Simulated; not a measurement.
# Mo2WO8CsF, a composed functional: a self-consistent calculation at fixed positions

Program: an electronic-structure code (development build), plane waves with its own PAW datasets. The cell is a crystal's, with a point defect. It was generated, and needn't be a real material.

## Input

Lengths are in Å, energies in eV and positions fractional. Keys for the starting density, mixing and convergence are left out.

```yaml
crystal:
  lattice:
    - [6.088761, 0.099811, 0.017792]
    - [-2.957942, 5.086445, 0.122298]
    - [0.025064, 0.213402, 8.287186]
  atoms:
    - { symbol: Mo, position: [0.674432, 0.336939, 0.288885] }
    - { symbol: Mo, position: [0.325518, 0.661685, 0.711488] }
    - { symbol: W, position: [0.011171, 0.009296, 0.500293] }
    - { symbol: O, position: [0.660696, 0.340923, 0.079249] }
    - { symbol: O, position: [0.324776, 0.665292, 0.912697] }
    - { symbol: Cs, position: [0.996151, 0.996007, 0.998504] }
    - { symbol: O, position: [0.158569, 0.84271, 0.642481] }
    - { symbol: O, position: [0.153203, 0.329696, 0.64251] }
    - { symbol: O, position: [0.685848, 0.847144, 0.644322] }
    - { symbol: O, position: [0.842835, 0.166625, 0.360101] }
    - { symbol: O, position: [0.327289, 0.169217, 0.356531] }
    - { symbol: O, position: [0.835875, 0.67747, 0.361511] }
    - { symbol: F, position: [0.489831, 0.771978, 0.348453] }
kpoints:
  mp_grid: { grid: [4, 4, 2], shift: [0.0, 0.0, 0.0] }
magnetization:
  spin_polarized: false
scf:
  occupations: { method: fermi_dirac }
  lower_state_search: "off"
hamiltonian:
  pseudopotentials: { kind: paw }
  xc: { exchange: { pbe: 0.13, slater: 0.87 }, correlation: lyp }
basis:
  ecutwfc: 420
```

## Result

- Free energy: -30366.2484 eV per cell, -2335.8653 eV per atom (its zero depends on the PAW datasets)
- Energy extrapolated to zero smearing: -30366.1495 eV per cell
- Valence electrons: 106
- k-points at the start of the run: 20
- Spin: not polarised

Electrons near each atom are the smooth valence density's integral over a sphere (radii in Å: Mo 1.40, W 1.40, O 0.95, Cs 1.40, F 0.96). The spheres may overlap, only waves up to 11 Å⁻¹ are summed, and the values aren't ionic charges.

| Atom | Electrons |
|---|---|
| Mo 1 | 13.69 |
| Mo 2 | 13.90 |
| W 3 | 12.52 |
| O 4 | 5.63 |
| O 5 | 5.72 |
| Cs 6 | 6.63 |
| O 7 | 5.69 |
| O 8 | 5.68 |
| O 9 | 5.58 |
| O 10 | 5.68 |
| O 11 | 5.63 |
| O 12 | 5.61 |
| F 13 | 6.56 |

Long-wave Fourier components of the smooth valence density, as its integral over the cell times exp(-iG·r), in electrons:

| h k l | d, Å | Re | Im |
|---|---|---|---|
| 0 0 1 | 8.279 | -26.9 | -5.21 |
| 1 0 0 | 5.312 | 1.89 | -0.99 |
| 1 -1 0 | 5.160 | 5.33 | 6.42 |
| 0 1 0 | 5.129 | 6.81 | 5.94 |
| 1 0 1 | 4.534 | 20.2 | 6.76 |
| 0 1 1 | 4.464 | -33.9 | -3.12 |
| 1 -1 -1 | 4.423 | 13.0 | -4.64 |
| 1 0 -1 | 4.410 | -35.2 | -5.39 |
| 1 -1 1 | 4.337 | -32.1 | -3.48 |
| 0 1 -1 | 4.264 | 11.0 | -2.55 |
| 0 0 2 | 4.139 | -6.28 | 6.39 |
| 1 0 2 | 3.314 | 9.99 | -5.57 |
| 0 1 2 | 3.305 | 16.3 | -2.18 |
| 1 -1 -2 | 3.264 | 14.2 | -1.34 |

This state isn't known to be the ground state.
